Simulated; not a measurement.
# Si2Pr, PBE: a self-consistent calculation at fixed positions

Program: an electronic-structure code (development build), plane waves with its own PAW datasets. The cell is a known structure type with other elements put in, then strained and with its atoms displaced. It was generated, and needn't be a real material.

## Input

Lengths are in Å, energies in eV and positions fractional. Keys for the starting density, mixing and convergence are left out.

```yaml
crystal:
  lattice:
    - [4.108467, -0.044001, -0.042215]
    - [-2.092339, 3.518274, 0.024096]
    - [-0.042274, 0.003456, 4.020824]
  atoms:
    - { symbol: Si, position: [0.278791, 0.640031, 0.474839], spin: 0.6 }
    - { symbol: Si, position: [0.666061, 0.332569, 0.483336], spin: 0.6 }
    - { symbol: Pr, position: [0.997583, 0.004317, 0.024068], spin: 4.0 }
kpoints:
  mp_grid: { grid: [5, 5, 5], shift: [0.5, 0.5, 0.5] }
magnetization:
  spin_polarized: true
scf:
  occupations: { method: fermi_dirac }
  lower_state_search: "off"
hamiltonian:
  pseudopotentials: { kind: paw }
  xc: pbe
basis:
  ecutwfc: 420
```

## Result

- Free energy: -8207.7297 eV per cell, -2735.9099 eV per atom (its zero depends on the PAW datasets)
- Valence electrons: 21
- Spin: collinear
- Total spin moment of the cell: about 2.2 μB

Electrons near each atom are the smooth valence density's integral over a sphere (radii in Å: Si 1.40, Pr 1.40). The spheres may overlap, only waves up to 11 Å⁻¹ are summed, and the values aren't ionic charges. The spin moments are the program's own, from other spheres that don't overlap.

| Atom | Electrons | Spin moment, μB |
|---|---|---|
| Si 1 | 3.71 | 0.00 |
| Si 2 | 3.69 | 0.00 |
| Pr 3 | 10.56 | 1.92 |

Long-wave Fourier components of the smooth valence density, as its integral over the cell times exp(-iG·r), in electrons:

| h k l | d, Å | Re | Im |
|---|---|---|---|
| 0 0 1 | 4.020 | 3.87 | -1.75 |
| 1 -1 0 | 3.575 | 5.08 | 0.12 |
| 1 0 0 | 3.508 | 5.82 | -0.10 |
| 0 1 0 | 3.496 | 4.99 | -0.36 |
| 1 -1 -1 | 2.697 | 5.49 | 0.87 |
| 1 0 -1 | 2.666 | 5.03 | 0.79 |
| 1 -1 1 | 2.647 | 5.36 | -0.31 |
| 0 1 1 | 2.640 | 5.28 | -0.62 |
| 0 1 -1 | 2.636 | 5.26 | 0.53 |
| 1 0 1 | 2.621 | 4.76 | -0.50 |
| 2 -1 0 | 2.054 | 2.73 | 0.18 |
| 1 -2 0 | 2.046 | 2.69 | 0.18 |
| 0 0 2 | 2.010 | 2.35 | -0.67 |
| 1 1 0 | 2.008 | 2.46 | -0.02 |

This state isn't known to be the ground state. An open f shell has many self-consistent states, and a run often ends in a higher one.
